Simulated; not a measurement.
# MgBr2, BLYP: a self-consistent calculation at fixed positions

Program: an electronic-structure code (development build), plane waves with its own PAW datasets. The cell is strained, with displaced atoms. It was generated, and needn't be a real material.

## Input

Lengths are in Å, energies in eV and positions fractional. Keys for the starting density, mixing and convergence are left out.

```yaml
crystal:
  lattice:
    - [3.847433, -0.005778, -0.011139]
    - [-1.92872, 3.264473, 0.039143]
    - [-0.018302, 0.063696, 6.201833]
  atoms:
    - { symbol: Mg, position: [0.966404, 0.046986, 0.974291] }
    - { symbol: Br, position: [0.365576, 0.654454, 0.224884] }
    - { symbol: Br, position: [0.677532, 0.398778, 0.749338] }
kpoints:
  mp_grid: { grid: [5, 6, 3], shift: [0.0, 0.0, 0.0] }
magnetization:
  spin_polarized: false
scf:
  occupations: { method: fermi_dirac, width: 0.0598 }
  lower_state_search: "off"
hamiltonian:
  pseudopotentials: { kind: paw }
  xc: blyp
basis:
  ecutwfc: 420
```

## Result

- Free energy: -7520.8240 eV per cell, -2506.9413 eV per atom (its zero depends on the PAW datasets)
- Energy extrapolated to zero smearing: -7520.8240 eV per cell
- Valence electrons: 24
- k-points at the start of the run: 46
- Spin: not polarised

Electrons near each atom are the smooth valence density's integral over a sphere (radii in Å: Mg 1.40, Br 1.40). The spheres may overlap, only waves up to 11 Å⁻¹ are summed, and the values aren't ionic charges.

| Atom | Electrons |
|---|---|
| Mg 1 | 9.04 |
| Br 2 | 6.18 |
| Br 3 | 6.20 |

Long-wave Fourier components of the smooth valence density, as its integral over the cell times exp(-iG·r), in electrons:

| h k l | d, Å | Re | Im |
|---|---|---|---|
| 0 0 1 | 6.201 | 9.59 | 1.45 |
| 1 -1 0 | 3.318 | 4.97 | 3.53 |
| 1 0 0 | 3.309 | 3.39 | 2.07 |
| 0 1 0 | 3.261 | 2.38 | -1.35 |
| 0 0 2 | 3.100 | 0.85 | 1.31 |
| 1 -1 -1 | 2.945 | 1.04 | 2.69 |
| 1 0 1 | 2.926 | 1.63 | 2.85 |
| 1 0 -1 | 2.913 | 11.1 | -0.56 |
| 0 1 1 | 2.911 | 10.5 | -1.24 |
| 1 -1 1 | 2.907 | 10.7 | 4.92 |
| 0 1 -1 | 2.862 | 2.19 | -2.04 |
| 1 -1 -2 | 2.283 | 6.12 | 1.17 |
| 0 1 2 | 2.270 | 8.46 | 0.17 |
| 1 0 2 | 2.269 | 6.38 | 3.20 |

This state isn't known to be the ground state.
